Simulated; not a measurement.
# AgLi2Pb, PBE: a self-consistent calculation at fixed positions

Program: an electronic-structure code (development build), plane waves with its own PAW datasets. The cell matches entry 1509444 of the Crystallography Open Database, at 1.029 times its volume per atom.

## Input

Lengths are in Å, energies in eV and positions fractional. Keys for the starting density, mixing and convergence are left out.

```yaml
crystal:
  lattice:
    - [0.0, 3.370988, 3.370988]
    - [3.370988, 0.0, 3.370988]
    - [3.370988, 3.370988, 0.0]
  atoms:
    - { symbol: Ag, position: [0.75, 0.75, 0.75] }
    - { symbol: Li, position: [0.25, 0.25, 0.25] }
    - { symbol: Pb, position: [0.0, 0.0, 0.0] }
    - { symbol: Li, position: [0.5, 0.5, 0.5] }
kpoints:
  mp_grid: { grid: [5, 5, 5], shift: [0.0, 0.0, 0.0] }
magnetization:
  spin_polarized: false
scf:
  occupations: { method: fermi_dirac }
  lower_state_search: "off"
hamiltonian:
  pseudopotentials: { kind: paw }
  xc: pbe
basis:
  ecutwfc: 420
```

## Result

- Free energy: -19907.5012 eV per cell, -4976.8753 eV per atom (its zero depends on the PAW datasets)
- Energy extrapolated to zero smearing: -19907.4841 eV per cell
- Valence electrons: 39
- k-points at the start of the run: 10
- Spin: not polarised

Electrons near each atom are the smooth valence density's integral over a sphere (radii in Å: Ag 1.40, Li 1.40, Pb 1.40). The spheres may overlap, only waves up to 11 Å⁻¹ are summed, and the values aren't ionic charges.

| Atom | Electrons |
|---|---|
| Ag 1 | 18.06 |
| Li 2 | 2.64 |
| Pb 3 | 12.11 |
| Li 4 | 2.58 |

Long-wave Fourier components of the smooth valence density, as the integral over the cell of the density times exp(-iG·r), in electrons:

| h k l | d, Å | Re | Im |
|---|---|---|---|
| 0 0 1 | 3.893 | 7.31 | 12.6 |
| 0 1 0 | 3.893 | 7.31 | 12.6 |
| 1 0 0 | 3.893 | 7.31 | 12.6 |
| 1 1 1 | 3.893 | 7.31 | -12.6 |
| 0 1 1 | 3.371 | -5.26 | 0.00 |
| 1 0 1 | 3.371 | -5.26 | 0.00 |
| 1 1 0 | 3.371 | -5.26 | 0.00 |
| 0 1 -1 | 2.384 | 19.1 | 0.00 |
| 1 0 -1 | 2.384 | 19.1 | 0.00 |
| 1 1 2 | 2.384 | 19.1 | 0.00 |
| 1 2 1 | 2.384 | 19.1 | 0.00 |
| 1 -1 0 | 2.384 | 19.1 | 0.00 |
| 2 1 1 | 2.384 | 19.1 | 0.00 |
| 0 1 2 | 2.033 | 2.85 | -7.01 |

This state isn't known to be the ground state.
